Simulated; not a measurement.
# Sb8Cu4Sm4, PBE: a self-consistent calculation at fixed positions

Program: an electronic-structure code (development build), plane waves with its own PAW datasets. The cell is a known structure type with other elements put in, at an estimated volume. It was generated, and needn't be a real material.

## Input

Lengths are in Å, energies in eV and positions fractional. Keys for the starting density, mixing and convergence are left out.

```yaml
crystal:
  lattice:
    - [6.820658, 0.0, 0.0]
    - [0.0, 7.554349, 0.0]
    - [-0.896391, 0.0, 7.181302]
  atoms:
    - { symbol: Sb, position: [0.0984, 0.38962, 0.2814] }
    - { symbol: Sb, position: [0.9016, 0.88962, 0.2186] }
    - { symbol: Sb, position: [0.9016, 0.61038, 0.7186] }
    - { symbol: Sb, position: [0.0984, 0.11038, 0.7814] }
    - { symbol: Cu, position: [0.0755, 0.6604, 0.0504] }
    - { symbol: Cu, position: [0.9245, 0.1604, 0.4496] }
    - { symbol: Cu, position: [0.9245, 0.3396, 0.9496] }
    - { symbol: Cu, position: [0.0755, 0.8396, 0.5504] }
    - { symbol: Sm, position: [0.30583, 0.04681, 0.19861] }
    - { symbol: Sm, position: [0.69417, 0.54681, 0.30139] }
    - { symbol: Sm, position: [0.69417, 0.95319, 0.80139] }
    - { symbol: Sm, position: [0.30583, 0.45319, 0.69861] }
    - { symbol: Sb, position: [0.5768, 0.27476, 0.9992] }
    - { symbol: Sb, position: [0.4232, 0.77476, 0.5008] }
    - { symbol: Sb, position: [0.4232, 0.72524, 0.0008] }
    - { symbol: Sb, position: [0.5768, 0.22524, 0.4992] }
kpoints:
  mp_grid: { grid: [3, 3, 3], shift: [0.5, 0.0, 0.0] }
magnetization:
  spin_polarized: false
scf:
  occupations: { method: fermi_dirac }
  lower_state_search: "off"
hamiltonian:
  pseudopotentials: { kind: paw }
  xc: pbe
basis:
  ecutwfc: 420
```

## Result

- Free energy: -111342.6107 eV per cell, -6958.9132 eV per atom (its zero depends on the PAW datasets)
- Energy extrapolated to zero smearing: -111341.2150 eV per cell
- Valence electrons: 260
- k-points at the start of the run: 10
- Spin: not polarised

Electrons near each atom are the smooth valence density's integral over a sphere (radii in Å: Sb 1.40, Cu 1.40, Sm 1.40). The spheres may overlap, only waves up to 11 Å⁻¹ are summed, and the values aren't ionic charges.

| Atom | Electrons |
|---|---|
| Sb 1 | 13.28 |
| Sb 2 | 13.28 |
| Sb 3 | 13.28 |
| Sb 4 | 13.28 |
| Cu 5 | 18.71 |
| Cu 6 | 18.71 |
| Cu 7 | 18.71 |
| Cu 8 | 18.71 |
| Sm 9 | 13.83 |
| Sm 10 | 13.83 |
| Sm 11 | 13.83 |
| Sm 12 | 13.83 |
| Sb 13 | 13.29 |
| Sb 14 | 13.29 |
| Sb 15 | 13.29 |
| Sb 16 | 13.29 |

Long-wave Fourier components of the smooth valence density, as its integral over the cell times exp(-iG·r), in electrons:

| h k l | d, Å | Re | Im |
|---|---|---|---|
| 1 0 0 | 6.768 | 40.9 | 0.00 |
| 0 1 1 | 5.205 | -19.8 | 0.00 |
| 0 1 -1 | 5.205 | -19.8 | 0.00 |
| 1 1 0 | 5.041 | 17.2 | 0.00 |
| 1 -1 0 | 5.041 | -17.2 | 0.00 |
| 1 1 -1 | 4.317 | -8.56 | 0.00 |
| 1 -1 -1 | 4.317 | -8.56 | 0.00 |
| 1 1 1 | 3.958 | -35.6 | 0.00 |
| 1 -1 1 | 3.958 | -35.6 | 0.00 |
| 0 2 0 | 3.777 | -24.9 | 0.00 |
| 0 0 2 | 3.591 | 21.3 | 0.00 |
| 2 0 0 | 3.384 | 41.2 | 0.00 |
| 1 0 -2 | 3.348 | 20.3 | 0.00 |
| 0 2 1 | 3.343 | 0.07 | 0.00 |

This state isn't known to be the ground state.
